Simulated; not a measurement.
# Zn4P3GaYb2, r2SCAN: a self-consistent calculation at fixed positions

Program: an electronic-structure code (development build), plane waves with its own PAW datasets. The cell is a crystal's, with a point defect. It was generated, and needn't be a real material.

## Input

Lengths are in Å, energies in eV and positions fractional. Keys for the starting density, mixing and convergence are left out.

```yaml
crystal:
  lattice:
    - [6.124797, 3.236844, -0.097994]
    - [-2.184997, 3.485216, 0.051542]
    - [1.844935, 3.388354, 6.777341]
  atoms:
    - { symbol: Zn, position: [0.342993, 0.692009, 0.62408] }
    - { symbol: Zn, position: [0.863493, 0.182625, 0.638955] }
    - { symbol: Zn, position: [0.145993, 0.811142, 0.376585] }
    - { symbol: Zn, position: [0.640079, 0.351302, 0.358606] }
    - { symbol: P, position: [0.032669, 0.379084, 0.264773] }
    - { symbol: P, position: [0.53439, 0.855733, 0.271876] }
    - { symbol: P, position: [0.467783, 0.144851, 0.74482] }
    - { symbol: Ga, position: [0.963012, 0.612237, 0.747738] }
    - { symbol: Yb, position: [0.99447, 0.001646, 0.983006] }
    - { symbol: Yb, position: [0.507663, 0.491198, 0.017236] }
kpoints:
  mp_grid: { grid: [3, 5, 3], shift: [0.0, 0.5, 0.0] }
magnetization:
  spin_polarized: false
scf:
  occupations: { method: fermi_dirac }
  lower_state_search: standard
hamiltonian:
  pseudopotentials: { kind: paw }
  xc: r2scan
basis:
  ecutwfc: 500
```

## Result

- Free energy: -46988.0188 eV per cell, -4698.8019 eV per atom (its zero depends on the PAW datasets)
- Energy extrapolated to zero smearing: -46987.8928 eV per cell
- Valence electrons: 124
- k-points at the start of the run: 23
- Spin: not polarised

Electrons near each atom are the smooth valence density's integral over a sphere (radii in Å: Zn 1.40, P 1.39, Ga 1.40, Yb 1.40). The spheres may overlap, only waves up to 11 Å⁻¹ are summed, and the values aren't ionic charges.

| Atom | Electrons |
|---|---|
| Zn 1 | 11.39 |
| Zn 2 | 11.42 |
| Zn 3 | 11.37 |
| Zn 4 | 11.41 |
| P 5 | 4.59 |
| P 6 | 4.79 |
| P 7 | 4.55 |
| Ga 8 | 12.49 |
| Yb 9 | 22.03 |
| Yb 10 | 22.01 |

Long-wave Fourier components of the smooth valence density, as its integral over the cell times exp(-iG·r), in electrons:

| h k l | d, Å | Re | Im |
|---|---|---|---|
| 0 0 1 | 6.797 | 12.5 | 7.89 |
| 1 0 0 | 6.225 | 8.47 | 2.65 |
| 1 0 1 | 6.092 | -1.83 | 17.9 |
| 0 1 1 | 3.953 | -2.73 | -2.95 |
| 0 1 0 | 3.901 | -8.08 | 4.99 |
| 1 0 -1 | 3.836 | 0.81 | -9.76 |
| 1 0 2 | 3.743 | -7.58 | 3.26 |
| 1 -1 0 | 3.646 | 10.2 | -8.06 |
| 2 0 1 | 3.453 | 7.20 | 5.98 |
| 1 1 1 | 3.418 | 8.66 | -5.24 |
| 0 0 2 | 3.399 | 14.7 | 0.53 |
| 1 -1 -1 | 3.261 | 54.9 | 5.43 |
| 1 -1 1 | 3.167 | 34.1 | -6.76 |
| 2 0 0 | 3.112 | 38.6 | 2.56 |

This state isn't known to be the ground state.
